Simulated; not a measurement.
# NH3, PBE: a self-consistent calculation at fixed positions

Program: an electronic-structure code (development build), plane waves with its own PAW datasets. The system is an isolated atom, molecule or cluster in a periodic box.

## Input

Lengths are in Å, energies in eV and positions fractional. Keys for the starting density, mixing and convergence are left out.

```yaml
crystal:
  lattice:
    - [10.312001, 0.0, 0.0]
    - [0.0, 9.622034, 0.0]
    - [0.0, 0.0, 9.963773]
  atoms:
    - { symbol: "N", position: [0.500669198, 0.52713116, 0.465760245] }
    - { symbol: H, position: [0.421321606, 0.456085236, 0.447948017] }
    - { symbol: H, position: [0.578678394, 0.451533305, 0.436046538] }
    - { symbol: H, position: [0.516099367, 0.548466695, 0.563953462] }
kpoints:
  mp_grid: { grid: [1, 1, 1], shift: [0.0, 0.0, 0.0] }
magnetization:
  spin_polarized: false
scf:
  occupations: { method: fermi_dirac }
  lower_state_search: "off"
hamiltonian:
  pseudopotentials: { kind: paw }
  xc: pbe
basis:
  ecutwfc: 420
```

## Result

- Free energy: -432.3146 eV per cell, -108.0787 eV per atom (its zero depends on the PAW datasets)
- Energy extrapolated to zero smearing: -432.3146 eV per cell
- Valence electrons: 8
- k-points at the start of the run: 1
- Spin: not polarised

Electrons near each atom are the smooth valence density's integral over a sphere (radii in Å: N 1.02, H 0.66). The spheres may overlap, only waves up to 11 Å⁻¹ are summed, and the values aren't ionic charges.

| Atom | Electrons |
|---|---|
| N 1 | 5.27 |
| H 2 | 0.85 |
| H 3 | 0.80 |
| H 4 | 0.97 |

Long-wave Fourier components of the smooth valence density, as its integral over the cell times exp(-iG·r), in electrons:

| h k l | d, Å | Re | Im |
|---|---|---|---|
| 1 0 0 | 10.312 | -7.51 | 0.10 |
| 0 0 1 | 9.964 | -7.37 | -1.42 |
| 0 1 0 | 9.622 | -7.44 | 0.71 |
| 1 0 1 | 7.165 | 6.93 | 1.22 |
| 1 0 -1 | 7.165 | 6.92 | -1.39 |
| 1 1 0 | 7.035 | 6.98 | -0.82 |
| 1 -1 0 | 7.035 | 6.99 | 0.63 |
| 0 1 1 | 6.921 | 6.88 | 0.66 |
| 0 1 -1 | 6.921 | 6.84 | -1.98 |
| 1 1 1 | 5.747 | -6.48 | -0.48 |
| 1 1 -1 | 5.747 | -6.41 | 1.98 |
| 1 -1 1 | 5.747 | -6.44 | -1.79 |
| 1 -1 -1 | 5.747 | -6.49 | 0.60 |
| 2 0 0 | 5.156 | 6.23 | -0.18 |

This state isn't known to be the ground state.
